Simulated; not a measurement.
# Yb2Ru4, a composed functional: a self-consistent calculation at fixed positions

Program: an electronic-structure code (development build), plane waves with its own PAW datasets. The cell is a known structure type with other elements put in, at an estimated volume. It was generated, and needn't be a real material.

## Input

Lengths are in Å, energies in eV and positions fractional. Keys for the starting density, mixing and convergence are left out.

```yaml
crystal:
  lattice:
    - [0.0, 3.663339, 3.663339]
    - [3.663339, 0.0, 3.663339]
    - [3.663339, 3.663339, 0.0]
  atoms:
    - { symbol: Yb, position: [0.0, 0.0, 0.0] }
    - { symbol: Yb, position: [0.25, 0.25, 0.25] }
    - { symbol: Ru, position: [0.625, 0.625, 0.625] }
    - { symbol: Ru, position: [0.125, 0.625, 0.625] }
    - { symbol: Ru, position: [0.625, 0.625, 0.125] }
    - { symbol: Ru, position: [0.625, 0.125, 0.625] }
kpoints:
  mp_grid: { grid: [4, 4, 4], shift: [0.0, 0.0, 0.0] }
magnetization:
  spin_polarized: false
scf:
  occupations: { method: fermi_dirac }
  lower_state_search: standard
hamiltonian:
  pseudopotentials: { kind: paw }
  xc: { exchange: r2scan, correlation: pbe }
basis:
  ecutwfc: 500
```

## Result

- Free energy: -51168.1568 eV per cell, -8528.0261 eV per atom (its zero depends on the PAW datasets)
- Energy extrapolated to zero smearing: -51167.9583 eV per cell
- Valence electrons: 112
- k-points at the start of the run: 8
- Spin: not polarised

Electrons near each atom are the smooth valence density's integral over a sphere (radii in Å: Yb 1.40, Ru 1.40). The spheres may overlap, only waves up to 11 Å⁻¹ are summed, and the values aren't ionic charges.

| Atom | Electrons |
|---|---|
| Yb 1 | 22.25 |
| Yb 2 | 22.25 |
| Ru 3 | 15.45 |
| Ru 4 | 15.45 |
| Ru 5 | 15.45 |
| Ru 6 | 15.45 |

Long-wave Fourier components of the smooth valence density, as the integral over the cell of the density times exp(-iG·r), in electrons:

| h k l | d, Å | Re | Im |
|---|---|---|---|
| 0 0 1 | 4.230 | 2.04 | -2.04 |
| 0 1 0 | 4.230 | 2.04 | -2.04 |
| 1 0 0 | 4.230 | 2.04 | -2.04 |
| 1 1 1 | 4.230 | 2.04 | 2.04 |
| 0 1 -1 | 2.590 | 29.6 | 0.00 |
| 1 0 -1 | 2.590 | 29.6 | 0.00 |
| 1 1 2 | 2.590 | 29.6 | 0.00 |
| 1 2 1 | 2.590 | 29.6 | 0.00 |
| 1 -1 0 | 2.590 | 29.6 | 0.00 |
| 2 1 1 | 2.590 | 29.6 | 0.00 |
| 0 1 2 | 2.209 | 22.6 | 22.6 |
| 0 2 1 | 2.209 | 22.6 | 22.6 |
| 1 0 2 | 2.209 | 22.6 | 22.6 |
| 1 1 -1 | 2.209 | 22.6 | -22.6 |

This state isn't known to be the ground state.
